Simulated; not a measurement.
# MnBa2TeO6, PBE: a self-consistent calculation at fixed positions

Program: an electronic-structure code (development build), plane waves with its own PAW datasets. The cell matches entry 2002143 of the Crystallography Open Database, at 1.008 times its volume per atom.

## Input

Lengths are in Å, energies in eV and positions fractional. Keys for the starting density, mixing and convergence are left out.

```yaml
crystal:
  lattice:
    - [2.916099, 1.683607, 4.760405]
    - [-2.916099, 1.683607, 4.760405]
    - [0.0, -3.367224, 4.760405]
  atoms:
    - { symbol: Mn, position: [0.0, 0.0, 0.0] }
    - { symbol: Ba, position: [0.25004, 0.25004, 0.25004] }
    - { symbol: Ba, position: [0.74996, 0.74996, 0.74996] }
    - { symbol: Te, position: [0.5, 0.5, 0.5] }
    - { symbol: O, position: [0.7347, 0.7347, 0.2654] }
    - { symbol: O, position: [0.2654, 0.7347, 0.7347] }
    - { symbol: O, position: [0.7347, 0.2654, 0.7347] }
    - { symbol: O, position: [0.7346, 0.2653, 0.2653] }
    - { symbol: O, position: [0.2653, 0.2653, 0.7346] }
    - { symbol: O, position: [0.2653, 0.7346, 0.2653] }
kpoints:
  mp_grid: { grid: [4, 4, 4], shift: [0.0, 0.0, 0.0] }
magnetization:
  spin_polarized: false
scf:
  occupations: { method: fermi_dirac }
  lower_state_search: "off"
hamiltonian:
  pseudopotentials: { kind: paw }
  xc: pbe
basis:
  ecutwfc: 420
```

## Result

- Free energy: -26184.5870 eV per cell, -2618.4587 eV per atom (its zero depends on the PAW datasets)
- Energy extrapolated to zero smearing: -26184.3960 eV per cell
- Valence electrons: 87
- k-points at the start of the run: 13
- Spin: not polarised

Electrons near each atom are the smooth valence density's integral over a sphere (radii in Å: Mn 1.40, Ba 1.40, Te 1.40, O 0.95). The spheres may overlap, only waves up to 11 Å⁻¹ are summed, and the values aren't ionic charges.

| Atom | Electrons |
|---|---|
| Mn 1 | 14.20 |
| Ba 2 | 7.38 |
| Ba 3 | 7.38 |
| Te 4 | 15.31 |
| O 5 | 5.72 |
| O 6 | 5.72 |
| O 7 | 5.72 |
| O 8 | 5.72 |
| O 9 | 5.72 |
| O 10 | 5.72 |

Long-wave Fourier components of the smooth valence density, as its integral over the cell times exp(-iG·r), in electrons:

| h k l | d, Å | Re | Im |
|---|---|---|---|
| 0 0 1 | 4.762 | -2.78 | 0.00 |
| 0 1 0 | 4.762 | -2.78 | 0.00 |
| 1 0 0 | 4.762 | -2.78 | 0.00 |
| 1 1 1 | 4.760 | -2.73 | 0.00 |
| 1 1 0 | 4.123 | 23.2 | 0.00 |
| 0 1 1 | 4.123 | 23.2 | 0.00 |
| 1 0 1 | 4.123 | 23.2 | 0.00 |
| 0 1 -1 | 2.916 | 17.0 | 0.00 |
| 1 0 -1 | 2.916 | 17.0 | 0.00 |
| 1 -1 0 | 2.916 | 17.0 | 0.00 |
| 1 1 2 | 2.916 | 17.0 | 0.00 |
| 1 2 1 | 2.916 | 17.0 | 0.00 |
| 2 1 1 | 2.916 | 17.0 | 0.00 |
| 1 1 -1 | 2.487 | 2.14 | 0.00 |

This state isn't known to be the ground state.
